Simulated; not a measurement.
# Cl4Se4, PBE: a self-consistent calculation at fixed positions

Program: an electronic-structure code (development build), plane waves with its own PAW datasets. The cell is a known structure type with other elements put in, at an estimated volume. It was generated, and needn't be a real material.

## Input

Lengths are in Å, energies in eV and positions fractional. Keys for the starting density, mixing and convergence are left out.

```yaml
crystal:
  lattice:
    - [-13.441868, 0.0, 0.0]
    - [0.0, -3.38189, 2.613143]
    - [0.0, 3.38189, 2.613143]
  atoms:
    - { symbol: Cl, position: [0.83814, 0.94333, 0.05667] }
    - { symbol: Cl, position: [0.16186, 0.05667, 0.94333] }
    - { symbol: Cl, position: [0.66186, 0.44333, 0.55667] }
    - { symbol: Cl, position: [0.33814, 0.55667, 0.44333] }
    - { symbol: Se, position: [0.9532, 0.1903, 0.4087] }
    - { symbol: Se, position: [0.0468, 0.4087, 0.1903] }
    - { symbol: Se, position: [0.5468, 0.6903, 0.9087] }
    - { symbol: Se, position: [0.4532, 0.9087, 0.6903] }
kpoints:
  mp_grid: { grid: [2, 4, 4], shift: [0.0, 0.5, 0.5] }
magnetization:
  spin_polarized: false
scf:
  occupations: { method: fermi_dirac, width: 0.0986 }
  lower_state_search: "off"
hamiltonian:
  pseudopotentials: { kind: paw }
  xc: pbe
basis:
  ecutwfc: 420
```

## Result

- Free energy: -26193.5111 eV per cell, -3274.1889 eV per atom (its zero depends on the PAW datasets)
- Energy extrapolated to zero smearing: -26193.5111 eV per cell
- Valence electrons: 92
- k-points at the start of the run: 12
- Spin: not polarised

Electrons near each atom are the smooth valence density's integral over a sphere (radii in Å: Cl 1.28, Se 1.40). The spheres may overlap, only waves up to 11 Å⁻¹ are summed, and the values aren't ionic charges.

| Atom | Electrons |
|---|---|
| Cl 1 | 6.19 |
| Cl 2 | 6.19 |
| Cl 3 | 6.19 |
| Cl 4 | 6.19 |
| Se 5 | 15.55 |
| Se 6 | 15.55 |
| Se 7 | 15.55 |
| Se 8 | 15.55 |

Long-wave Fourier components of the smooth valence density, as the integral over the cell of the density times exp(-iG·r), in electrons:

| h k l | d, Å | Re | Im |
|---|---|---|---|
| 2 0 0 | 6.721 | 37.3 | 0.00 |
| 1 0 1 | 3.953 | -2.12 | -35.1 |
| 1 0 -1 | 3.953 | -2.12 | 35.1 |
| 1 1 0 | 3.953 | -2.12 | -35.1 |
| 1 -1 0 | 3.953 | -2.12 | 35.1 |
| 2 0 1 | 3.522 | 0.17 | -15.6 |
| 2 0 -1 | 3.522 | -0.17 | -15.6 |
| 2 1 0 | 3.522 | -0.17 | 15.6 |
| 2 -1 0 | 3.522 | 0.17 | 15.6 |
| 0 1 -1 | 3.382 | 21.3 | 0.00 |
| 4 0 0 | 3.361 | 8.19 | 0.00 |
| 1 1 -1 | 3.280 | -21.4 | 0.00 |
| 1 -1 1 | 3.280 | 21.4 | 0.00 |
| 3 0 1 | 3.039 | -19.8 | -20.5 |

This state isn't known to be the ground state.
